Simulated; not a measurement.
# Cl4Y2Cr, revPBE: a self-consistent calculation at fixed positions

Program: an electronic-structure code (development build), plane waves with its own PAW datasets. The cell is a known structure type with other elements put in, at an estimated volume. It was generated, and needn't be a real material.

## Input

Lengths are in Å, energies in eV and positions fractional. Keys for the starting density, mixing and convergence are left out.

```yaml
crystal:
  lattice:
    - [0.0, 4.73509562, 0.0]
    - [4.73509562, 0.0, 0.0]
    - [2.36754731, 2.36754731, -7.56677698]
  atoms:
    - { symbol: Cl, position: [0.1546, 0.1546, 0.6908] }
    - { symbol: Cl, position: [0.8454, 0.8454, 0.3092] }
    - { symbol: "Y", position: [0.3551, 0.3551, 0.2898] }
    - { symbol: "Y", position: [0.6449, 0.6449, 0.7102] }
    - { symbol: Cl, position: [0.5, 0.0, 0.0] }
    - { symbol: Cl, position: [0.0, 0.5, 0.0] }
    - { symbol: Cr, position: [0.0, 0.0, 0.0] }
kpoints:
  mp_grid: { grid: [4, 4, 3], shift: [0.0, 0.0, 0.0] }
magnetization:
  spin_polarized: false
scf:
  occupations: { method: gaussian, width: 0.0184 }
  lower_state_search: "off"
hamiltonian:
  pseudopotentials: { kind: paw }
  xc: revpbe
basis:
  ecutwfc: 420
```

## Result

- Free energy: -15419.9614 eV per cell, -2202.8516 eV per atom (its zero depends on the PAW datasets)
- Energy extrapolated to zero smearing: -15419.9602 eV per cell
- Valence electrons: 64
- k-points at the start of the run: 17
- Spin: not polarised

Electrons near each atom are the smooth valence density's integral over a sphere (radii in Å: Cl 1.28, Y 1.40, Cr 1.40). The spheres may overlap, only waves up to 11 Å⁻¹ are summed, and the values aren't ionic charges.

| Atom | Electrons |
|---|---|
| Cl 1 | 6.25 |
| Cl 2 | 6.25 |
| Y 3 | 8.66 |
| Y 4 | 8.66 |
| Cl 5 | 6.33 |
| Cl 6 | 6.33 |
| Cr 7 | 13.63 |

Long-wave Fourier components of the smooth valence density, as its integral over the cell times exp(-iG·r), in electrons:

| h k l | d, Å | Re | Im |
|---|---|---|---|
| 0 0 1 | 7.567 | 16.3 | 0.00 |
| 0 1 0 | 4.519 | 8.30 | 0.00 |
| 0 1 1 | 4.519 | 8.30 | 0.00 |
| 1 0 0 | 4.519 | 8.30 | 0.00 |
| 1 0 1 | 4.519 | 8.30 | 0.00 |
| 0 0 2 | 3.783 | 1.92 | 0.00 |
| 0 1 2 | 3.452 | 13.1 | 0.00 |
| 0 1 -1 | 3.452 | 13.1 | 0.00 |
| 1 0 2 | 3.452 | 13.1 | 0.00 |
| 1 0 -1 | 3.452 | 13.1 | 0.00 |
| 1 1 1 | 3.348 | 21.6 | 0.00 |
| 1 -1 0 | 3.348 | 21.6 | 0.00 |
| 1 1 0 | 3.062 | -2.73 | 0.00 |
| 1 1 2 | 3.062 | -2.74 | 0.00 |

This state isn't known to be the ground state.
